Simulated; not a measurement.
# Cr2TiB2, r2SCAN: a self-consistent calculation at fixed positions

Program: an electronic-structure code (development build), plane waves with its own PAW datasets. The cell is a known structure type with other elements put in, at an estimated volume. It was generated, and needn't be a real material.

## Input

Lengths are in Å, energies in eV and positions fractional. Keys for the starting density, mixing and convergence are left out.

```yaml
crystal:
  lattice:
    - [2.93055438, 0.0, 0.0]
    - [1.46527719, -5.51295997, 0.0]
    - [0.0, 0.0, -2.96068548]
  atoms:
    - { symbol: Cr, position: [0.14686, 0.70628, 0.0] }
    - { symbol: Cr, position: [0.85314, 0.29372, 0.0] }
    - { symbol: Ti, position: [0.5, 0.0, 0.5] }
    - { symbol: B, position: [0.29401, 0.41198, 0.5] }
    - { symbol: B, position: [0.70599, 0.58802, 0.5] }
kpoints:
  mp_grid: { grid: [6, 3, 6], shift: [0.0, 0.5, 0.5] }
magnetization:
  spin_polarized: false
scf:
  occupations: { method: fermi_dirac }
  lower_state_search: "off"
hamiltonian:
  pseudopotentials: { kind: paw }
  xc: r2scan
basis:
  ecutwfc: 500
```

## Result

- Free energy: -9585.1062 eV per cell, -1917.0212 eV per atom (its zero depends on the PAW datasets)
- Energy extrapolated to zero smearing: -9585.0745 eV per cell
- Valence electrons: 46
- k-points at the start of the run: 30
- Spin: not polarised

Electrons near each atom are the smooth valence density's integral over a sphere (radii in Å: Cr 1.40, Ti 1.40, B 1.15). The spheres may overlap, only waves up to 11 Å⁻¹ are summed, and the values aren't ionic charges.

| Atom | Electrons |
|---|---|
| Cr 1 | 14.18 |
| Cr 2 | 14.18 |
| Ti 3 | 11.39 |
| B 4 | 3.51 |
| B 5 | 3.51 |

Long-wave Fourier components of the smooth valence density, as its integral over the cell times exp(-iG·r), in electrons:

| h k l | d, Å | Re | Im |
|---|---|---|---|
| 0 1 0 | 5.513 | -0.55 | 0.00 |
| 0 0 1 | 2.961 | 8.67 | 0.00 |
| 1 0 0 | 2.832 | 3.23 | 0.00 |
| 1 1 0 | 2.832 | 3.23 | 0.00 |
| 0 2 0 | 2.756 | -7.23 | 0.00 |
| 0 1 1 | 2.608 | -9.15 | 0.00 |
| 0 1 -1 | 2.608 | -9.15 | 0.00 |
| 1 2 0 | 2.291 | -18.4 | 0.00 |
| 1 -1 0 | 2.291 | -18.4 | 0.00 |
| 1 0 1 | 2.047 | 13.3 | 0.00 |
| 1 0 -1 | 2.047 | 13.3 | 0.00 |
| 1 1 1 | 2.047 | 13.3 | 0.00 |
| 1 1 -1 | 2.047 | 13.3 | 0.00 |
| 0 2 1 | 2.018 | -16.5 | 0.00 |

This state isn't known to be the ground state.
